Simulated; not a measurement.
# Sc, r2SCAN: a self-consistent calculation at fixed positions

Program: an electronic-structure code (development build), plane waves with its own PAW datasets. The cell is a known structure type with other elements put in, at an estimated volume. It was generated, and needn't be a real material.

## Input

Lengths are in Å, energies in eV and positions fractional. Keys for the starting density, mixing and convergence are left out.

```yaml
crystal:
  lattice:
    - [0.0, 2.253343, 2.253343]
    - [2.253343, 0.0, 2.253343]
    - [2.253343, 2.253343, 0.0]
  atoms:
    - { symbol: Sc, position: [0.0, 0.0, 0.0] }
kpoints:
  mp_grid: { grid: [7, 7, 7], shift: [0.0, 0.0, 0.0] }
magnetization:
  spin_polarized: false
scf:
  occupations: { method: fermi_dirac }
  lower_state_search: "off"
hamiltonian:
  pseudopotentials: { kind: paw }
  xc: r2scan
basis:
  ecutwfc: 500
```

## Result

- Free energy: -2140.5065 eV per cell, -2140.5065 eV per atom (its zero depends on the PAW datasets)
- Energy extrapolated to zero smearing: -2140.4784 eV per cell
- Valence electrons: 11
- k-points at the start of the run: 20
- Spin: not polarised

Electrons near each atom are the smooth valence density's integral over a sphere (radii in Å: Sc 1.40). The spheres may overlap, only waves up to 11 Å⁻¹ are summed, and the values aren't ionic charges.

| Atom | Electrons |
|---|---|
| Sc 1 | 9.53 |

Long-wave Fourier components of the smooth valence density, as its integral over the cell times exp(-iG·r), in electrons:

| h k l | d, Å | Re | Im |
|---|---|---|---|
| 0 0 1 | 2.602 | 5.47 | 0.00 |
| 0 1 0 | 2.602 | 5.47 | 0.00 |
| 1 0 0 | 2.602 | 5.47 | 0.00 |
| 1 1 1 | 2.602 | 5.47 | 0.00 |
| 0 1 1 | 2.253 | 4.77 | 0.00 |
| 1 0 1 | 2.253 | 4.77 | 0.00 |
| 1 1 0 | 2.253 | 4.77 | 0.00 |
| 0 1 -1 | 1.593 | 2.80 | 0.00 |
| 1 0 -1 | 1.593 | 2.80 | 0.00 |
| 1 1 2 | 1.593 | 2.80 | 0.00 |
| 1 2 1 | 1.593 | 2.80 | 0.00 |
| 1 -1 0 | 1.593 | 2.80 | 0.00 |
| 2 1 1 | 1.593 | 2.80 | 0.00 |
| 0 1 2 | 1.359 | 1.81 | 0.00 |

This state isn't known to be the ground state.
